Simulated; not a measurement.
# Sn2Ti2Pt2, PBE with spin-orbit coupling: a self-consistent calculation at fixed positions

Program: an electronic-structure code (development build), plane waves with its own PAW datasets. The cell is strained, with displaced atoms. It was generated, and needn't be a real material.

## Input

Lengths are in Å, energies in eV and positions fractional. Keys for the starting density, mixing and convergence are left out.

```yaml
crystal:
  lattice:
    - [-3.109657, 0.018004, 3.081564]
    - [3.09112, 0.00308, 3.063027]
    - [-0.014924, 6.152986, 0.021084]
  atoms:
    - { symbol: Sn, position: [0.014609, 0.000592, 0.501149] }
    - { symbol: Sn, position: [0.512918, 0.489583, 0.903726] }
    - { symbol: Ti, position: [0.991592, 0.974788, 0.991627], spin: 1, spin_axis: [-0.00243, 0.99999, 0.00343] }
    - { symbol: Ti, position: [0.471357, 0.504701, 0.50027], spin: 1, spin_axis: [-0.00243, 0.99999, 0.00343] }
    - { symbol: Pt, position: [0.911462, 0.45892, 0.238744] }
    - { symbol: Pt, position: [0.493605, 0.070749, 0.745954] }
kpoints:
  mp_grid: { grid: [4, 4, 3], shift: [0.0, 0.0, 0.5] }
magnetization:
  noncollinear: true
  spin_orbit: true
scf:
  occupations: { method: fermi_dirac }
hamiltonian:
  pseudopotentials: { kind: paw_fr }
  xc: pbe
basis:
  ecutwfc: 420
```

## Result

- Free energy: -42167.1708 eV per cell, -7027.8618 eV per atom (its zero depends on the PAW datasets)
- Energy extrapolated to zero smearing: -42167.1502 eV per cell
- Valence electrons: 88
- k-points at the start of the run: 48
- Spin: spinor wavefunctions, with every site's spin moment under 0.01 μB

Electrons near each atom are the smooth valence density's integral over a sphere (radii in Å: Sn 1.40, Ti 1.40, Pt 1.40). The spheres may overlap, only waves up to 11 Å⁻¹ are summed, and the values aren't ionic charges.

| Atom | Electrons |
|---|---|
| Sn 1 | 12.50 |
| Sn 2 | 13.19 |
| Ti 3 | 10.83 |
| Ti 4 | 11.12 |
| Pt 5 | 17.14 |
| Pt 6 | 17.84 |

Long-wave Fourier components of the smooth valence density, as the integral over the cell of the density times exp(-iG·r), in electrons:

| h k l | d, Å | Re | Im |
|---|---|---|---|
| 0 0 1 | 6.153 | -1.42 | 7.47 |
| 1 0 0 | 4.378 | -2.03 | 5.63 |
| 0 1 0 | 4.351 | -1.02 | -8.69 |
| 1 0 1 | 3.581 | 7.10 | -24.1 |
| 0 1 1 | 3.555 | 0.73 | 18.9 |
| 1 0 -1 | 3.553 | -6.26 | 31.6 |
| 0 1 -1 | 3.550 | -4.28 | -17.9 |
| 1 -1 0 | 3.100 | 10.8 | -9.73 |
| 0 0 2 | 3.076 | 3.93 | 6.25 |
| 1 1 0 | 3.072 | 13.4 | -1.88 |
| 1 -1 1 | 2.774 | 0.68 | 3.04 |
| 1 -1 -1 | 2.763 | -4.24 | -7.80 |
| 1 1 1 | 2.756 | -12.9 | 2.80 |
| 1 1 -1 | 2.741 | 9.42 | -1.97 |

This state isn't known to be the ground state.
